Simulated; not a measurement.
# SrPt3Pb2, PBE: a self-consistent calculation at fixed positions

Program: an electronic-structure code (development build), plane waves with its own PAW datasets. The cell is disordered. It was generated, and needn't be a real material.

## Input

Lengths are in Å, energies in eV and positions fractional. Keys for the starting density, mixing and convergence are left out.

```yaml
crystal:
  lattice:
    - [6.651836, 0.228871, 0.274035]
    - [-0.611881, 4.634726, 0.226665]
    - [0.443647, 0.638253, 4.782105]
  atoms:
    - { symbol: Sr, position: [0.455993, 0.823497, 0.330772] }
    - { symbol: Pt, position: [0.853755, 0.547847, 0.394085] }
    - { symbol: Pt, position: [0.046053, 0.681145, 0.823495] }
    - { symbol: Pt, position: [0.18176, 0.245406, 0.571424] }
    - { symbol: Pb, position: [0.985998, 0.114811, 0.129795] }
    - { symbol: Pb, position: [0.530185, 0.344455, 0.828532] }
kpoints:
  mp_grid: { grid: [3, 4, 4], shift: [0.5, 0.5, 0.0] }
magnetization:
  spin_polarized: false
scf:
  occupations: { method: fermi_dirac }
  lower_state_search: "off"
hamiltonian:
  pseudopotentials: { kind: paw }
  xc: pbe
basis:
  ecutwfc: 420
```

## Result

- Free energy: -64926.5795 eV per cell, -10821.0966 eV per atom (its zero depends on the PAW datasets)
- Energy extrapolated to zero smearing: -64926.5156 eV per cell
- Valence electrons: 92
- k-points at the start of the run: 24
- Spin: not polarised

Electrons near each atom are the smooth valence density's integral over a sphere (radii in Å: Sr 1.40, Pt 1.40, Pb 1.40). The spheres may overlap, only waves up to 11 Å⁻¹ are summed, and the values aren't ionic charges.

| Atom | Electrons |
|---|---|
| Sr 1 | 8.12 |
| Pt 2 | 16.98 |
| Pt 3 | 16.96 |
| Pt 4 | 17.04 |
| Pb 5 | 12.20 |
| Pb 6 | 12.08 |

Long-wave Fourier components of the smooth valence density, as its integral over the cell times exp(-iG·r), in electrons:

| h k l | d, Å | Re | Im |
|---|---|---|---|
| 1 0 0 | 6.551 | 24.2 | -5.35 |
| 0 0 1 | 4.720 | -9.30 | 5.94 |
| 0 1 0 | 4.582 | -14.4 | -6.44 |
| 1 0 1 | 4.147 | 12.4 | 2.12 |
| 1 -1 0 | 3.986 | 5.14 | -14.9 |
| 0 1 1 | 3.634 | 11.9 | -4.91 |
| 1 0 -1 | 3.575 | -12.9 | 3.83 |
| 1 1 0 | 3.559 | -11.0 | -4.76 |
| 2 0 0 | 3.276 | 18.7 | -2.80 |
| 1 1 1 | 3.211 | -1.38 | 17.8 |
| 1 -1 -1 | 3.146 | -15.7 | -2.53 |
| 0 1 -1 | 3.024 | 3.46 | 10.4 |
| 1 -1 1 | 2.954 | 8.98 | 1.05 |
| 2 0 1 | 2.911 | 38.8 | -0.98 |

This state isn't known to be the ground state.
